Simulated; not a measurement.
# B2Na2P4K4Si, r2SCAN: a self-consistent calculation at fixed positions

Program: an electronic-structure code (development build), plane waves with its own PAW datasets. The cell is a crystal's, with a point defect. It was generated, and needn't be a real material.

## Input

Lengths are in Å, energies in eV and positions fractional. Keys for the starting density, mixing and convergence are left out.

```yaml
crystal:
  lattice:
    - [0.142998, 5.134764, -0.019258]
    - [6.107055, -2.387867, 0.067976]
    - [-0.087583, 2.60548, -10.966677]
  atoms:
    - { symbol: B, position: [0.489775, 0.997873, 0.010676] }
    - { symbol: Na, position: [0.290743, 0.431525, 0.858186] }
    - { symbol: Na, position: [0.724251, 0.567284, 0.12085] }
    - { symbol: P, position: [0.480239, 0.294674, 0.381039] }
    - { symbol: P, position: [0.514158, 0.680597, 0.634432] }
    - { symbol: K, position: [0.021885, 0.83867, 0.817786] }
    - { symbol: K, position: [0.99243, 0.146767, 0.193996] }
    - { symbol: B, position: [0.473145, 0.517185, 0.492359] }
    - { symbol: P, position: [0.33347, 0.778956, 0.089192] }
    - { symbol: P, position: [0.650344, 0.239035, 0.921498] }
    - { symbol: K, position: [0.180699, 0.756715, 0.408786] }
    - { symbol: K, position: [0.79751, 0.21406, 0.603934] }
    - { symbol: Si, position: [0.761841, 0.824545, 0.330652] }
kpoints:
  mp_grid: { grid: [4, 3, 2], shift: [0.0, 0.0, 0.5] }
magnetization:
  spin_polarized: false
scf:
  occupations: { method: gaussian, width: 0.1252 }
  lower_state_search: "off"
hamiltonian:
  pseudopotentials: { kind: paw }
  xc: r2scan
basis:
  ecutwfc: 500
```

## Result

- Free energy: -13136.1892 eV per cell, -1010.4761 eV per atom (its zero depends on the PAW datasets)
- Energy extrapolated to zero smearing: -13136.1688 eV per cell
- Valence electrons: 84
- k-points at the start of the run: 12
- Spin: not polarised

Electrons near each atom are the smooth valence density's integral over a sphere (radii in Å: B 1.15, Na 1.40, P 1.39, K 1.40, Si 1.40). The spheres may overlap, only waves up to 11 Å⁻¹ are summed, and the values aren't ionic charges.

| Atom | Electrons |
|---|---|
| B 1 | 3.25 |
| Na 2 | 8.26 |
| Na 3 | 8.30 |
| P 4 | 4.51 |
| P 5 | 4.57 |
| K 6 | 7.81 |
| K 7 | 7.92 |
| B 8 | 2.92 |
| P 9 | 4.88 |
| P 10 | 4.67 |
| K 11 | 7.96 |
| K 12 | 7.82 |
| Si 13 | 2.98 |

Long-wave Fourier components of the smooth valence density, as its integral over the cell times exp(-iG·r), in electrons:

| h k l | d, Å | Re | Im |
|---|---|---|---|
| 0 0 1 | 10.955 | 4.11 | -2.44 |
| 0 1 0 | 6.170 | -4.69 | 3.28 |
| 0 0 2 | 5.477 | 0.28 | 2.27 |
| 0 1 -1 | 5.432 | -4.44 | 1.45 |
| 0 1 1 | 5.321 | 1.42 | -3.28 |
| 1 0 0 | 4.723 | 0.24 | 1.56 |
| 1 0 1 | 4.719 | 3.77 | -1.87 |
| 1 -1 1 | 4.557 | 1.55 | -4.81 |
| 1 -1 0 | 4.527 | 2.71 | -0.17 |
| 0 1 -2 | 4.146 | -0.18 | 0.70 |
| 0 1 2 | 4.048 | -7.03 | 0.05 |
| 1 0 -1 | 4.035 | -3.48 | 1.21 |
| 1 0 2 | 4.028 | 8.46 | 0.88 |
| 1 -1 2 | 3.948 | -4.39 | -0.61 |

This state isn't known to be the ground state.
